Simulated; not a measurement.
# O6NiSr2Mo, PBE +U: a self-consistent calculation at fixed positions

Program: an electronic-structure code (development build), plane waves with its own PAW datasets. The cell matches entry 1541624 of the Crystallography Open Database, at 1.014 times its volume per atom.

## Input

Lengths are in Å, energies in eV and positions fractional. Keys for the starting density, mixing and convergence are left out.

```yaml
crystal:
  lattice:
    - [0.0, 3.95745131, 3.95745131]
    - [3.95745131, 0.0, 3.95745131]
    - [3.95745131, 3.95745131, 0.0]
  atoms:
    - { symbol: O, position: [0.75, 0.25, 0.25] }
    - { symbol: O, position: [0.25, 0.75, 0.25] }
    - { symbol: O, position: [0.25, 0.75, 0.75] }
    - { symbol: O, position: [0.75, 0.25, 0.75] }
    - { symbol: O, position: [0.25, 0.25, 0.75] }
    - { symbol: O, position: [0.75, 0.75, 0.25] }
    - { symbol: Ni, position: [0.5, 0.5, 0.5] }
    - { symbol: Sr, position: [0.25, 0.25, 0.25] }
    - { symbol: Sr, position: [0.75, 0.75, 0.75] }
    - { symbol: Mo, position: [0.0, 0.0, 0.0] }
kpoints:
  mp_grid: { grid: [4, 4, 4], shift: [0.0, 0.0, 0.0] }
magnetization:
  spin_polarized: true
scf:
  occupations: { method: gaussian, width: 0.0124 }
hamiltonian:
  pseudopotentials: { kind: paw }
  xc: pbe
  hubbard:
    projectors: all-electron-ortho-atomic
    sites:
      - { species: Mo, l: d, u_eff: 3.33 }
      - { species: Ni, l: d, u_eff: 2.74 }
basis:
  ecutwfc: 420
```

## Result

- Free energy: -21290.9448 eV per cell, -2129.0945 eV per atom (its zero depends on the PAW datasets)
- Energy extrapolated to zero smearing: -21290.9448 eV per cell
- Valence electrons: 88
- k-points at the start of the run: 8
- Spin: collinear
- Total spin moment of the cell: about 2.0 μB

Electrons near each atom are the smooth valence density's integral over a sphere (radii in Å: O 0.95, Ni 1.38, Sr 1.40, Mo 1.40). The spheres may overlap, only waves up to 11 Å⁻¹ are summed, and the values aren't ionic charges. The spin moments are the program's own, from other spheres that don't overlap.

| Atom | Electrons | Spin moment, μB |
|---|---|---|
| O 1 | 5.70 | 0.05 |
| O 2 | 5.70 | 0.05 |
| O 3 | 5.70 | 0.05 |
| O 4 | 5.70 | 0.05 |
| O 5 | 5.70 | 0.05 |
| O 6 | 5.70 | 0.05 |
| Ni 7 | 18.13 | 1.61 |
| Sr 8 | 8.02 | 0.00 |
| Sr 9 | 8.02 | 0.00 |
| Mo 10 | 13.26 | 0.04 |

Long-wave Fourier components of the smooth valence density, as its integral over the cell times exp(-iG·r), in electrons:

| h k l | d, Å | Re | Im |
|---|---|---|---|
| 0 1 0 | 4.570 | -5.32 | 0.00 |
| 1 0 0 | 4.570 | -5.32 | 0.00 |
| 0 0 1 | 4.570 | -5.32 | 0.00 |
| 1 1 1 | 4.570 | -5.32 | 0.00 |
| 1 1 0 | 3.958 | 22.5 | 0.00 |
| 0 1 1 | 3.958 | 22.5 | 0.00 |
| 1 0 1 | 3.958 | 22.5 | 0.00 |
| 1 2 1 | 2.798 | 19.8 | 0.00 |
| 1 -1 0 | 2.798 | 19.8 | 0.00 |
| 2 1 1 | 2.798 | 19.8 | 0.00 |
| 0 1 -1 | 2.798 | 19.8 | 0.00 |
| 1 0 -1 | 2.798 | 19.8 | 0.00 |
| 1 1 2 | 2.798 | 19.8 | 0.00 |
| 0 2 1 | 2.386 | -6.22 | 0.00 |

This state isn't known to be the ground state.
